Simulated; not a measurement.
# WC, r2SCAN: a self-consistent calculation at fixed positions

Program: an electronic-structure code (development build), plane waves with its own PAW datasets. The cell matches entry 2102244 of the Crystallography Open Database, at 1.047 times its volume per atom.

## Input

Lengths are in Å, energies in eV and positions fractional. Keys for the starting density, mixing and convergence are left out.

```yaml
crystal:
  lattice:
    - [2.94535639, 0.0, 0.0]
    - [-1.4726782, 2.55075683, 0.0]
    - [0.0, 0.0, 2.87275064]
  atoms:
    - { symbol: W, position: [0.0, 0.0, 0.0] }
    - { symbol: C, position: [0.66667, 0.33333, 0.5] }
kpoints:
  mp_grid: { grid: [7, 7, 6], shift: [0.0, 0.0, 0.0] }
magnetization:
  spin_polarized: false
scf:
  occupations: { method: gaussian, width: 0.1687 }
  lower_state_search: "off"
hamiltonian:
  pseudopotentials: { kind: paw }
  xc: r2scan
basis:
  ecutwfc: 500
```

## Result

- Free energy: -10649.2856 eV per cell, -5324.6428 eV per atom (its zero depends on the PAW datasets)
- Energy extrapolated to zero smearing: -10649.2826 eV per cell
- Valence electrons: 18
- k-points at the start of the run: 32
- Spin: not polarised

Electrons near each atom are the smooth valence density's integral over a sphere (radii in Å: W 1.40, C 1.06). The spheres may overlap, only waves up to 11 Å⁻¹ are summed, and the values aren't ionic charges.

| Atom | Electrons |
|---|---|
| W 1 | 12.81 |
| C 2 | 4.03 |

Long-wave Fourier components of the smooth valence density, as its integral over the cell times exp(-iG·r), in electrons:

| h k l | d, Å | Re | Im |
|---|---|---|---|
| 0 0 1 | 2.873 | 4.68 | 0.00 |
| 1 0 0 | 2.551 | 4.94 | 1.65 |
| 1 -1 0 | 2.551 | 4.94 | -1.65 |
| 0 1 0 | 2.551 | 4.94 | -1.65 |
| 1 0 1 | 1.907 | 4.03 | -0.95 |
| 1 0 -1 | 1.907 | 4.03 | -0.95 |
| 0 1 1 | 1.907 | 4.03 | 0.95 |
| 0 1 -1 | 1.907 | 4.03 | 0.95 |
| 1 -1 1 | 1.907 | 4.03 | 0.95 |
| 1 -1 -1 | 1.907 | 4.03 | 0.95 |
| 2 -1 0 | 1.473 | 2.15 | 0.00 |
| 1 1 0 | 1.473 | 2.15 | 0.00 |
| 1 -2 0 | 1.473 | 2.15 | 0.00 |
| 0 0 2 | 1.436 | 1.96 | 0.00 |

This state isn't known to be the ground state.
